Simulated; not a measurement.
# C6Sc2Al6, a composed functional: a self-consistent calculation at fixed positions

Program: an electronic-structure code (development build), plane waves with its own PAW datasets. The cell matches entry 1541065 of the Crystallography Open Database, at 1.019 times its volume per atom.

## Input

Lengths are in Å, energies in eV and positions fractional. Keys for the starting density, mixing and convergence are left out.

```yaml
crystal:
  lattice:
    - [3.376213, 0.0, 0.0]
    - [-1.688107, 2.923891, 0.0]
    - [0.0, 0.0, 16.882073]
  atoms:
    - { symbol: C, position: [0.3333, 0.6667, 0.25] }
    - { symbol: C, position: [0.6666, 0.3333, 0.75] }
    - { symbol: C, position: [0.3333, 0.6667, 0.5876] }
    - { symbol: C, position: [0.6666, 0.3333, 0.0876] }
    - { symbol: C, position: [0.3333, 0.6667, 0.9124] }
    - { symbol: C, position: [0.6667, 0.3334, 0.4124] }
    - { symbol: Sc, position: [0.0, 0.0, 0.0] }
    - { symbol: Sc, position: [0.0, 0.0, 0.5] }
    - { symbol: Al, position: [0.3333, 0.6667, 0.1293] }
    - { symbol: Al, position: [0.6666, 0.3333, 0.6293] }
    - { symbol: Al, position: [0.3333, 0.6667, 0.3707] }
    - { symbol: Al, position: [0.6667, 0.3334, 0.8707] }
    - { symbol: Al, position: [0.3333, 0.6667, 0.75] }
    - { symbol: Al, position: [0.6666, 0.3333, 0.25] }
kpoints:
  mp_grid: { grid: [6, 6, 1], shift: [0.0, 0.0, 0.5] }
magnetization:
  spin_polarized: false
scf:
  occupations: { method: fermi_dirac }
  lower_state_search: "off"
hamiltonian:
  pseudopotentials: { kind: paw }
  xc: { exchange: rpbe, correlation: pbe }
basis:
  ecutwfc: 420
```

## Result

- Free energy: -9040.8615 eV per cell, -645.7758 eV per atom (its zero depends on the PAW datasets)
- Energy extrapolated to zero smearing: -9040.8555 eV per cell
- Valence electrons: 64
- k-points at the start of the run: 20
- Spin: not polarised

Electrons near each atom are the smooth valence density's integral over a sphere (radii in Å: C 1.06, Sc 1.40, Al 1.40). The spheres may overlap, only waves up to 11 Å⁻¹ are summed, and the values aren't ionic charges.

| Atom | Electrons |
|---|---|
| C 1 | 4.15 |
| C 2 | 4.15 |
| C 3 | 3.85 |
| C 4 | 3.85 |
| C 5 | 3.85 |
| C 6 | 3.85 |
| Sc 7 | 9.70 |
| Sc 8 | 9.70 |
| Al 9 | 2.81 |
| Al 10 | 2.81 |
| Al 11 | 2.81 |
| Al 12 | 2.81 |
| Al 13 | 2.93 |
| Al 14 | 2.93 |

Long-wave Fourier components of the smooth valence density, as its integral over the cell times exp(-iG·r), in electrons:

| h k l | d, Å | Re | Im |
|---|---|---|---|
| 0 0 2 | 8.441 | 14.0 | 0.00 |
| 0 0 4 | 4.221 | 12.5 | 0.00 |
| 0 1 0 | 2.924 | 3.63 | 0.00 |
| 1 -1 0 | 2.924 | 3.62 | 0.00 |
| 1 0 0 | 2.924 | 3.63 | 0.00 |
| 0 1 1 | 2.881 | 0.27 | 0.00 |
| 0 1 -1 | 2.881 | -0.27 | 0.00 |
| 1 -1 1 | 2.881 | 0.27 | 0.00 |
| 1 -1 -1 | 2.881 | -0.27 | 0.00 |
| 1 0 1 | 2.881 | -0.27 | 0.00 |
| 1 0 -1 | 2.881 | 0.27 | 0.00 |
| 0 0 6 | 2.814 | -2.64 | 0.00 |
| 0 1 2 | 2.763 | 12.4 | 0.00 |
| 0 1 -2 | 2.763 | 12.4 | 0.00 |

This state isn't known to be the ground state.
